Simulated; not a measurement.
# Rh4Os4Pr4, PBE: a self-consistent calculation at fixed positions

Program: an electronic-structure code (development build), plane waves with its own PAW datasets. The cell is a known structure type with other elements put in, at an estimated volume. It was generated, and needn't be a real material.

## Input

Lengths are in Å, energies in eV and positions fractional. Keys for the starting density, mixing and convergence are left out.

```yaml
crystal:
  lattice:
    - [7.176179, 0.0, 0.0]
    - [0.0, 4.13673, 0.0]
    - [0.0, 0.0, 8.646479]
  atoms:
    - { symbol: Rh, position: [0.2516, 0.25, 0.3715] }
    - { symbol: Rh, position: [0.2484, 0.75, 0.8715] }
    - { symbol: Rh, position: [0.7516, 0.25, 0.1285] }
    - { symbol: Rh, position: [0.7484, 0.75, 0.6285] }
    - { symbol: Os, position: [0.1349, 0.25, 0.0564] }
    - { symbol: Os, position: [0.3651, 0.75, 0.5564] }
    - { symbol: Os, position: [0.6349, 0.25, 0.4436] }
    - { symbol: Os, position: [0.8651, 0.75, 0.9436] }
    - { symbol: Pr, position: [0.0366, 0.25, 0.6788] }
    - { symbol: Pr, position: [0.4634, 0.75, 0.1788] }
    - { symbol: Pr, position: [0.5366, 0.25, 0.8212] }
    - { symbol: Pr, position: [0.9634, 0.75, 0.3212] }
kpoints:
  mp_grid: { grid: [3, 4, 2], shift: [0.0, 0.5, 0.5] }
magnetization:
  spin_polarized: false
scf:
  occupations: { method: fermi_dirac, width: 0.0605 }
  lower_state_search: "off"
hamiltonian:
  pseudopotentials: { kind: paw }
  xc: pbe
basis:
  ecutwfc: 420
```

## Result

- Free energy: -98885.9162 eV per cell, -8240.4930 eV per atom (its zero depends on the PAW datasets)
- Energy extrapolated to zero smearing: -98885.5964 eV per cell
- Valence electrons: 184
- k-points at the start of the run: 4
- Spin: not polarised

Electrons near each atom are the smooth valence density's integral over a sphere (radii in Å: Rh 1.40, Os 1.40, Pr 1.40). The spheres may overlap, only waves up to 11 Å⁻¹ are summed, and the values aren't ionic charges.

| Atom | Electrons |
|---|---|
| Rh 1 | 16.24 |
| Rh 2 | 16.24 |
| Rh 3 | 16.24 |
| Rh 4 | 16.24 |
| Os 5 | 14.53 |
| Os 6 | 14.53 |
| Os 7 | 14.53 |
| Os 8 | 14.53 |
| Pr 9 | 10.43 |
| Pr 10 | 10.43 |
| Pr 11 | 10.43 |
| Pr 12 | 10.43 |

Long-wave Fourier components of the smooth valence density, as its integral over the cell times exp(-iG·r), in electrons:

| h k l | d, Å | Re | Im |
|---|---|---|---|
| 1 0 1 | 5.522 | 17.1 | 0.00 |
| 1 0 -1 | 5.522 | 17.1 | 0.00 |
| 0 0 2 | 4.323 | 13.2 | 0.00 |
| 0 1 1 | 3.732 | -25.1 | 0.00 |
| 0 1 -1 | 3.732 | 25.1 | 0.00 |
| 1 0 2 | 3.703 | 23.2 | 0.00 |
| 1 0 -2 | 3.703 | -23.2 | 0.00 |
| 2 0 0 | 3.588 | -29.2 | 0.00 |
| 2 0 1 | 3.314 | -2.93 | 0.00 |
| 2 0 -1 | 3.314 | 2.93 | 0.00 |
| 1 1 1 | 3.311 | 6.44 | 0.00 |
| 1 1 -1 | 3.311 | 6.44 | 0.00 |
| 1 -1 1 | 3.311 | -6.44 | 0.00 |
| 1 -1 -1 | 3.311 | -6.44 | 0.00 |

This state isn't known to be the ground state.
